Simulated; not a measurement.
# Na2As4In2Se4S, r2SCAN: a self-consistent calculation at fixed positions

Program: an electronic-structure code (development build), plane waves with its own PAW datasets. The cell is a crystal's, with a point defect. It was generated, and needn't be a real material.

## Input

Lengths are in Å, energies in eV and positions fractional. Keys for the starting density, mixing and convergence are left out.

```yaml
crystal:
  lattice:
    - [-0.061596, -0.005489, 6.845298]
    - [6.321814, 0.035112, -0.061487]
    - [3.231345, 7.469223, -3.459579]
  atoms:
    - { symbol: Na, position: [0.261376, 0.99624, 0.003891] }
    - { symbol: Na, position: [0.759581, 0.038852, 0.977933] }
    - { symbol: As, position: [0.582581, 0.631182, 0.161904] }
    - { symbol: As, position: [0.449325, 0.365624, 0.841896] }
    - { symbol: As, position: [0.88719, 0.817908, 0.786426] }
    - { symbol: As, position: [0.116312, 0.166294, 0.203935] }
    - { symbol: In, position: [0.799, 0.534801, 0.0215] }
    - { symbol: In, position: [0.232551, 0.489963, 0.998416] }
    - { symbol: Se, position: [0.853067, 0.415906, 0.660549] }
    - { symbol: Se, position: [0.135415, 0.586913, 0.311394] }
    - { symbol: Se, position: [0.698833, 0.061033, 0.367422] }
    - { symbol: Se, position: [0.309479, 0.920282, 0.647572] }
    - { symbol: S, position: [0.972281, 0.809711, 0.546588] }
kpoints:
  mp_grid: { grid: [3, 3, 3], shift: [0.5, 0.0, 0.5] }
magnetization:
  spin_polarized: false
scf:
  occupations: { method: methfessel_paxton, width: 0.0824 }
  lower_state_search: "off"
hamiltonian:
  pseudopotentials: { kind: paw }
  xc: r2scan
basis:
  ecutwfc: 500
```

## Result

- Free energy: -56472.5957 eV per cell, -4344.0458 eV per atom (its zero depends on the PAW datasets)
- Energy extrapolated to zero smearing: -56472.5958 eV per cell
- Valence electrons: 174
- k-points at the start of the run: 14
- Spin: not polarised

Electrons near each atom are the smooth valence density's integral over a sphere (radii in Å: Na 1.40, As 1.40, In 1.40, Se 1.40, S 1.32). The spheres may overlap, only waves up to 11 Å⁻¹ are summed, and the values aren't ionic charges.

| Atom | Electrons |
|---|---|
| Na 1 | 8.36 |
| Na 2 | 8.42 |
| As 3 | 13.98 |
| As 4 | 13.85 |
| As 5 | 14.09 |
| As 6 | 13.92 |
| In 7 | 11.70 |
| In 8 | 11.61 |
| Se 9 | 14.74 |
| Se 10 | 14.72 |
| Se 11 | 15.03 |
| Se 12 | 14.79 |
| S 13 | 5.45 |

Long-wave Fourier components of the smooth valence density, as its integral over the cell times exp(-iG·r), in electrons:

| h k l | d, Å | Re | Im |
|---|---|---|---|
| 0 0 1 | 7.449 | 24.3 | 0.67 |
| 1 0 -1 | 6.223 | -3.13 | -2.31 |
| 1 0 0 | 6.216 | 13.4 | 3.54 |
| 0 1 1 | 5.841 | -22.2 | -1.49 |
| 0 1 0 | 5.796 | -8.61 | 6.37 |
| 1 -1 -1 | 4.687 | -2.17 | 2.53 |
| 1 1 0 | 4.601 | -3.60 | 3.69 |
| 1 0 -2 | 4.022 | -1.36 | 7.79 |
| 1 0 1 | 4.016 | -14.4 | -5.02 |
| 1 -1 -2 | 3.984 | 5.71 | 0.46 |
| 1 -1 0 | 3.951 | -0.02 | -6.17 |
| 1 1 1 | 3.926 | -4.73 | 1.02 |
| 0 1 2 | 3.926 | 11.4 | 3.25 |
| 1 1 -1 | 3.902 | 0.02 | -5.62 |

This state isn't known to be the ground state.
